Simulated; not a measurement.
# KAg2O2, a composed functional with spin-orbit coupling: a self-consistent calculation at fixed positions

Program: an electronic-structure code (development build), plane waves with its own PAW datasets. The cell is a known structure type with other elements put in, then strained and with its atoms displaced. It was generated, and needn't be a real material.

## Input

Lengths are in Å, energies in eV and positions fractional. Keys for the starting density, mixing and convergence are left out.

```yaml
crystal:
  lattice:
    - [0.003586, 3.833487, -0.001977]
    - [3.83251, 0.003586, 0.0034]
    - [1.912364, 1.921842, -6.39314]
  atoms:
    - { symbol: K, position: [0.970622, 0.006929, 0.001667] }
    - { symbol: Ag, position: [0.757575, 0.252084, 0.484635] }
    - { symbol: Ag, position: [0.263144, 0.732135, 0.506363] }
    - { symbol: O, position: [0.357552, 0.35731, 0.285874] }
    - { symbol: O, position: [0.596841, 0.645426, 0.719352] }
kpoints:
  mp_grid: { grid: [3, 3, 2], shift: [0, 0, 0] }
magnetization:
  noncollinear: true
  spin_orbit: true
scf:
  occupations: { method: cold, width: 0.191 }
hamiltonian:
  pseudopotentials: { kind: paw_fr }
  xc:
    exchange: pbe
    correlation: pbe
    exx: { coeff: 0.424, omega: 0.26 }
basis:
  ecutwfc: 420
```

## Result

The hybrid ran on the mesh above. Its free energy and density were then corrected to a 5×5×3 mesh, by adding the change that a PBE run showed between the two meshes.

- Free energy: -17853.3245 eV per cell, -3570.6649 eV per atom (its zero depends on the PAW datasets)
- Valence electrons: 59
- k-points at the start of the run: 10
- Spin: spinor wavefunctions, with every site's spin moment under 0.01 μB

Electrons near each atom are the smooth valence density's integral over a sphere (radii in Å: K 1.40, Ag 1.40, O 0.95). The spheres may overlap, only waves up to 11 Å⁻¹ are summed, and the values aren't ionic charges.

| Atom | Electrons |
|---|---|
| K 1 | 7.79 |
| Ag 2 | 18.10 |
| Ag 3 | 18.11 |
| O 4 | 5.49 |
| O 5 | 5.48 |

Long-wave Fourier components of the smooth valence density, as its integral over the cell times exp(-iG·r), in electrons:

| h k l | d, Å | Re | Im |
|---|---|---|---|
| 0 0 1 | 6.394 | -29.0 | -1.00 |
| 1 0 1 | 3.673 | 3.02 | 0.24 |
| 0 1 0 | 3.673 | -2.20 | -0.31 |
| 1 0 0 | 3.671 | -2.10 | 0.09 |
| 0 1 1 | 3.669 | -0.80 | -0.16 |
| 0 0 2 | 3.197 | 22.9 | 1.66 |
| 0 1 -1 | 2.853 | 15.7 | -0.01 |
| 1 0 2 | 2.852 | 9.18 | 1.72 |
| 1 0 -1 | 2.849 | 10.4 | 2.12 |
| 0 1 2 | 2.847 | 14.2 | -0.43 |
| 1 1 1 | 2.713 | -10.7 | 1.27 |
| 1 -1 0 | 2.708 | -10.6 | 4.95 |
| 1 1 0 | 2.498 | 25.3 | 0.18 |
| 1 1 2 | 2.497 | 23.4 | 1.14 |

A later search on this cell and these settings reached a state 109 meV per atom lower, so the state above isn't the ground state.
